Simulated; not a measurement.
# O6B2Gd2, PBE +U: a self-consistent calculation at fixed positions

Program: an electronic-structure code (development build), plane waves with its own PAW datasets. The cell matches entry 4001742 of the Crystallography Open Database, at 1.047 times its volume per atom.

## Input

Lengths are in Å, energies in eV and positions fractional. Keys for the starting density, mixing and convergence are left out.

```yaml
crystal:
  lattice:
    - [2.089602, 3.619296, 0.0]
    - [-2.089602, 3.619296, 0.0]
    - [0.0, 0.0, 8.725207]
  atoms:
    - { symbol: O, position: [0.148, 0.148, 0.25], spin: 0.0 }
    - { symbol: O, position: [0.852, 0.296, 0.75], spin: 0.0 }
    - { symbol: O, position: [0.704, 0.148, 0.25], spin: 0.0 }
    - { symbol: O, position: [0.852, 0.852, 0.75], spin: 0.0 }
    - { symbol: O, position: [0.148, 0.704, 0.25], spin: 0.0 }
    - { symbol: O, position: [0.296, 0.852, 0.75], spin: 0.0 }
    - { symbol: B, position: [0.3333, 0.3334, 0.25], spin: 0.0 }
    - { symbol: B, position: [0.6666, 0.6667, 0.75], spin: 0.0 }
    - { symbol: Gd, position: [0.0, 0.0, 0.0], spin: 7.0 }
    - { symbol: Gd, position: [0.0, 0.0, 0.5], spin: 7.0 }
kpoints:
  mp_grid: { grid: [5, 5, 2], shift: [0.0, 0.0, 0.0] }
magnetization:
  spin_polarized: true
scf:
  occupations: { method: fermi_dirac }
hamiltonian:
  pseudopotentials: { kind: paw }
  xc: pbe
  hubbard:
    projectors: all-electron-ortho-atomic
    sites:
      - { species: Gd, l: f, u_eff: 4.34 }
      - { species: O, l: p, u_eff: 0.0 }
    v: [{ species: [Gd, O], l: [f, p], v: 0.56, r_cut: 2.916 }]
basis:
  ecutwfc: 420
```

## Result

- Free energy: -22376.5188 eV per cell, -2237.6519 eV per atom (its zero depends on the PAW datasets)
- Energy extrapolated to zero smearing: -22376.4435 eV per cell
- Valence electrons: 78
- k-points at the start of the run: 18
- Spin: collinear
- Total spin moment of the cell: about 14.9 μB

Electrons near each atom are the smooth valence density's integral over a sphere (radii in Å: O 0.95, B 1.15, Gd 1.40). The spheres may overlap, only waves up to 11 Å⁻¹ are summed, and the values aren't ionic charges. The spin moments are the program's own, from other spheres that don't overlap.

| Atom | Electrons | Spin moment, μB |
|---|---|---|
| O 1 | 5.89 | -0.01 |
| O 2 | 5.89 | -0.01 |
| O 3 | 5.89 | -0.01 |
| O 4 | 5.89 | -0.01 |
| O 5 | 5.89 | -0.01 |
| O 6 | 5.89 | -0.01 |
| B 7 | 5.89 | 0.00 |
| B 8 | 5.89 | 0.00 |
| Gd 9 | 15.64 | 6.97 |
| Gd 10 | 15.64 | 6.97 |

Long-wave Fourier components of the smooth valence density, as its integral over the cell times exp(-iG·r), in electrons:

| h k l | d, Å | Re | Im |
|---|---|---|---|
| 0 0 2 | 4.363 | -9.22 | 0.00 |
| 1 0 0 | 3.619 | 31.2 | 0.00 |
| 0 1 0 | 3.619 | 31.2 | 0.00 |
| 1 1 0 | 3.619 | 31.2 | 0.00 |
| 0 1 1 | 3.343 | -8.62 | 0.00 |
| 0 1 -1 | 3.343 | 8.62 | 0.00 |
| 1 0 1 | 3.343 | -8.62 | 0.00 |
| 1 0 -1 | 3.343 | 8.62 | 0.00 |
| 1 1 1 | 3.343 | 8.62 | 0.00 |
| 1 1 -1 | 3.343 | -8.62 | 0.00 |
| 0 1 2 | 2.785 | 13.0 | 0.00 |
| 0 1 -2 | 2.785 | 13.0 | 0.00 |
| 1 0 2 | 2.785 | 13.0 | 0.00 |
| 1 0 -2 | 2.785 | 13.0 | 0.00 |

This state isn't known to be the ground state.
